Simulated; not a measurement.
# Cr2Mn2F10Ho, PBE: a self-consistent calculation at fixed positions

Program: an electronic-structure code (development build), plane waves with its own PAW datasets. The cell is a crystal's, with a point defect. It was generated, and needn't be a real material.

## Input

Lengths are in Å, energies in eV and positions fractional. Keys for the starting density, mixing and convergence are left out.

```yaml
crystal:
  lattice:
    - [4.66671, 3.269769, 0.055763]
    - [4.648657, -3.244355, 0.02065]
    - [3.280032, -0.02809, -6.948336]
  atoms:
    - { symbol: Cr, position: [0.004252, 0.987793, 0.003528] }
    - { symbol: Cr, position: [0.996001, 0.018115, 0.495604] }
    - { symbol: Mn, position: [0.51729, 0.508855, 0.744859] }
    - { symbol: Mn, position: [0.506592, 0.498087, 0.246207] }
    - { symbol: F, position: [0.924888, 0.061522, 0.759549] }
    - { symbol: F, position: [0.05816, 0.937915, 0.255535] }
    - { symbol: F, position: [0.720716, 0.310433, 0.040707] }
    - { symbol: F, position: [0.685911, 0.306667, 0.454965] }
    - { symbol: F, position: [0.273387, 0.686051, 0.960497] }
    - { symbol: F, position: [0.304337, 0.719238, 0.528118] }
    - { symbol: F, position: [0.289571, 0.205719, 0.865006] }
    - { symbol: F, position: [0.785804, 0.737296, 0.631053] }
    - { symbol: F, position: [0.734134, 0.793711, 0.122601] }
    - { symbol: F, position: [0.198394, 0.270105, 0.364832] }
    - { symbol: Ho, position: [0.047547, 0.45988, 0.018453] }
kpoints:
  mp_grid: { grid: [4, 4, 3], shift: [0.5, 0.0, 0.0] }
magnetization:
  spin_polarized: false
scf:
  occupations: { method: fermi_dirac }
  lower_state_search: "off"
hamiltonian:
  pseudopotentials: { kind: paw }
  xc: pbe
basis:
  ecutwfc: 420
```

## Result

- Free energy: -33950.9223 eV per cell, -2263.3948 eV per atom (its zero depends on the PAW datasets)
- Energy extrapolated to zero smearing: -33950.2092 eV per cell
- Valence electrons: 149
- k-points at the start of the run: 24
- Spin: not polarised

Electrons near each atom are the smooth valence density's integral over a sphere (radii in Å: Cr 1.40, Mn 1.40, F 0.96, Ho 1.40). The spheres may overlap, only waves up to 11 Å⁻¹ are summed, and the values aren't ionic charges.

| Atom | Electrons |
|---|---|
| Cr 1 | 13.99 |
| Cr 2 | 13.74 |
| Mn 3 | 14.06 |
| Mn 4 | 14.18 |
| F 5 | 6.72 |
| F 6 | 6.73 |
| F 7 | 6.75 |
| F 8 | 6.70 |
| F 9 | 6.83 |
| F 10 | 6.67 |
| F 11 | 6.74 |
| F 12 | 6.66 |
| F 13 | 6.72 |
| F 14 | 6.69 |
| Ho 15 | 19.50 |

Long-wave Fourier components of the smooth valence density, as its integral over the cell times exp(-iG·r), in electrons:

| h k l | d, Å | Re | Im |
|---|---|---|---|
| 0 0 1 | 6.975 | 18.9 | -3.30 |
| 1 0 0 | 5.184 | 20.9 | -2.41 |
| 0 1 0 | 5.137 | -13.4 | -3.91 |
| 0 1 1 | 4.780 | -16.9 | -0.52 |
| 1 0 1 | 4.767 | 14.5 | -8.39 |
| 1 1 1 | 4.562 | -16.9 | 4.39 |
| 1 1 0 | 4.228 | 41.7 | -0.99 |
| 1 0 -1 | 3.739 | 14.4 | -1.13 |
| 0 1 -1 | 3.697 | -10.0 | -4.32 |
| 1 1 2 | 3.508 | -4.83 | 6.17 |
| 0 0 2 | 3.487 | 19.7 | -2.55 |
| 0 1 2 | 3.320 | 32.1 | 2.10 |
| 1 0 2 | 3.298 | 60.9 | -7.60 |
| 1 -1 0 | 3.257 | 38.7 | 6.06 |

This state isn't known to be the ground state.
